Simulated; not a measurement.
# Au4Lu4, r2SCAN: a self-consistent calculation at fixed positions

Program: an electronic-structure code (development build), plane waves with its own PAW datasets. The cell is strained, with displaced atoms. It was generated, and needn't be a real material.

## Input

Lengths are in Å, energies in eV and positions fractional. Keys for the starting density, mixing and convergence are left out.

```yaml
crystal:
  lattice:
    - [7.1798, 3.579522, -0.015269]
    - [-0.014897, 7.188838, -0.000401]
    - [-0.007534, -0.0002, 3.601096]
  atoms:
    - { symbol: Au, position: [0.000682, 0.99602, 0.993831] }
    - { symbol: Au, position: [0.999463, 0.499195, 0.00524] }
    - { symbol: Au, position: [0.495316, 0.252916, 0.003702] }
    - { symbol: Au, position: [0.495096, 0.752884, 0.023725] }
    - { symbol: Lu, position: [0.245451, 0.130543, 0.501161] }
    - { symbol: Lu, position: [0.247813, 0.625419, 0.494718] }
    - { symbol: Lu, position: [0.757528, 0.37782, 0.495133] }
    - { symbol: Lu, position: [0.75029, 0.877194, 0.49648] }
kpoints:
  mp_grid: { grid: [3, 3, 5], shift: [0.0, 0.0, 0.0] }
magnetization:
  spin_polarized: false
scf:
  occupations: { method: fermi_dirac, width: 0.0791 }
  lower_state_search: "off"
hamiltonian:
  pseudopotentials: { kind: paw }
  xc: r2scan
basis:
  ecutwfc: 500
```

## Result

- Free energy: -111636.0196 eV per cell, -13954.5025 eV per atom (its zero depends on the PAW datasets)
- Energy extrapolated to zero smearing: -111635.9878 eV per cell
- Valence electrons: 176
- k-points at the start of the run: 23
- Spin: not polarised

Electrons near each atom are the smooth valence density's integral over a sphere (radii in Å: Au 1.40, Lu 1.40). The spheres may overlap, only waves up to 11 Å⁻¹ are summed, and the values aren't ionic charges.

| Atom | Electrons |
|---|---|
| Au 1 | 17.91 |
| Au 2 | 17.92 |
| Au 3 | 17.89 |
| Au 4 | 17.89 |
| Lu 5 | 22.73 |
| Lu 6 | 22.73 |
| Lu 7 | 22.72 |
| Lu 8 | 22.72 |

Long-wave Fourier components of the smooth valence density, as its integral over the cell times exp(-iG·r), in electrons:

| h k l | d, Å | Re | Im |
|---|---|---|---|
| 1 0 0 | 7.187 | 2.11 | -1.08 |
| 0 1 0 | 6.440 | -0.59 | -0.10 |
| 1 1 0 | 6.419 | -1.07 | -0.27 |
| 1 -1 0 | 3.995 | 0.04 | 0.87 |
| 2 1 0 | 3.979 | 1.23 | -1.30 |
| 0 0 1 | 3.601 | -21.3 | -3.75 |
| 1 2 0 | 3.594 | -21.0 | 3.37 |
| 2 0 0 | 3.594 | -21.0 | 1.87 |
| 1 0 -1 | 3.225 | -1.90 | -2.93 |
| 0 2 0 | 3.220 | -0.23 | 1.68 |
| 1 0 1 | 3.214 | -1.07 | 1.47 |
| 2 2 0 | 3.209 | -3.06 | 0.31 |
| 0 1 1 | 3.146 | 2.37 | 1.92 |
| 1 1 -1 | 3.143 | 2.05 | 0.38 |

This state isn't known to be the ground state.
